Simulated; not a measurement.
# Ca4Se4, revPBE: a self-consistent calculation at fixed positions

Program: an electronic-structure code (development build), plane waves with its own PAW datasets. The cell is strained, with displaced atoms. It was generated, and needn't be a real material.

## Input

Lengths are in Å, energies in eV and positions fractional. Keys for the starting density, mixing and convergence are left out.

```yaml
crystal:
  lattice:
    - [-6.148902, -0.105615, -0.103807]
    - [0.103807, -0.051881, 6.087194]
    - [3.231969, 6.012346, 3.043619]
  atoms:
    - { symbol: Ca, position: [0.024669, 0.985621, 0.020995] }
    - { symbol: Ca, position: [0.528584, 0.479329, 0.020574] }
    - { symbol: Ca, position: [0.750081, 0.754542, 0.513976] }
    - { symbol: Ca, position: [0.228162, 0.28998, 0.474941] }
    - { symbol: Se, position: [0.75235, 0.256761, 0.474462] }
    - { symbol: Se, position: [0.257753, 0.744072, 0.515704] }
    - { symbol: Se, position: [0.989343, 0.487321, 0.020322] }
    - { symbol: Se, position: [0.535738, 0.00724, 0.027044] }
kpoints:
  mp_grid: { grid: [4, 4, 3], shift: [0.0, 0.5, 0.5] }
magnetization:
  spin_polarized: false
scf:
  occupations: { method: fermi_dirac }
  lower_state_search: "off"
hamiltonian:
  pseudopotentials: { kind: paw }
  xc: revpbe
basis:
  ecutwfc: 420
```

## Result

- Free energy: -29188.8448 eV per cell, -3648.6056 eV per atom (its zero depends on the PAW datasets)
- Energy extrapolated to zero smearing: -29188.8448 eV per cell
- Valence electrons: 104
- k-points at the start of the run: 24
- Spin: not polarised

Electrons near each atom are the smooth valence density's integral over a sphere (radii in Å: Ca 1.40, Se 1.40). The spheres may overlap, only waves up to 11 Å⁻¹ are summed, and the values aren't ionic charges.

| Atom | Electrons |
|---|---|
| Ca 1 | 8.34 |
| Ca 2 | 8.45 |
| Ca 3 | 8.37 |
| Ca 4 | 8.41 |
| Se 5 | 15.12 |
| Se 6 | 15.10 |
| Se 7 | 15.14 |
| Se 8 | 15.08 |

Long-wave Fourier components of the smooth valence density, as its integral over the cell times exp(-iG·r), in electrons:

| h k l | d, Å | Re | Im |
|---|---|---|---|
| 0 0 1 | 5.982 | -0.08 | -7.95 |
| 1 0 -1 | 5.545 | -2.66 | 4.03 |
| 0 1 0 | 5.463 | -2.84 | -1.86 |
| 1 0 0 | 5.388 | 0.91 | 4.42 |
| 0 1 1 | 5.384 | -3.05 | -2.74 |
| 1 -1 -1 | 4.399 | 0.05 | -7.67 |
| 1 1 0 | 4.250 | 0.62 | 0.89 |
| 1 -1 -2 | 3.565 | -22.3 | -1.16 |
| 1 1 -1 | 3.527 | -22.5 | -0.91 |
| 1 -1 0 | 3.524 | -23.8 | 2.13 |
| 1 1 1 | 3.406 | -21.7 | 2.14 |
| 1 0 -2 | 3.400 | 2.92 | 2.05 |
| 0 1 -1 | 3.363 | 6.97 | -1.81 |
| 0 1 2 | 3.308 | 5.93 | -2.41 |

This state isn't known to be the ground state.
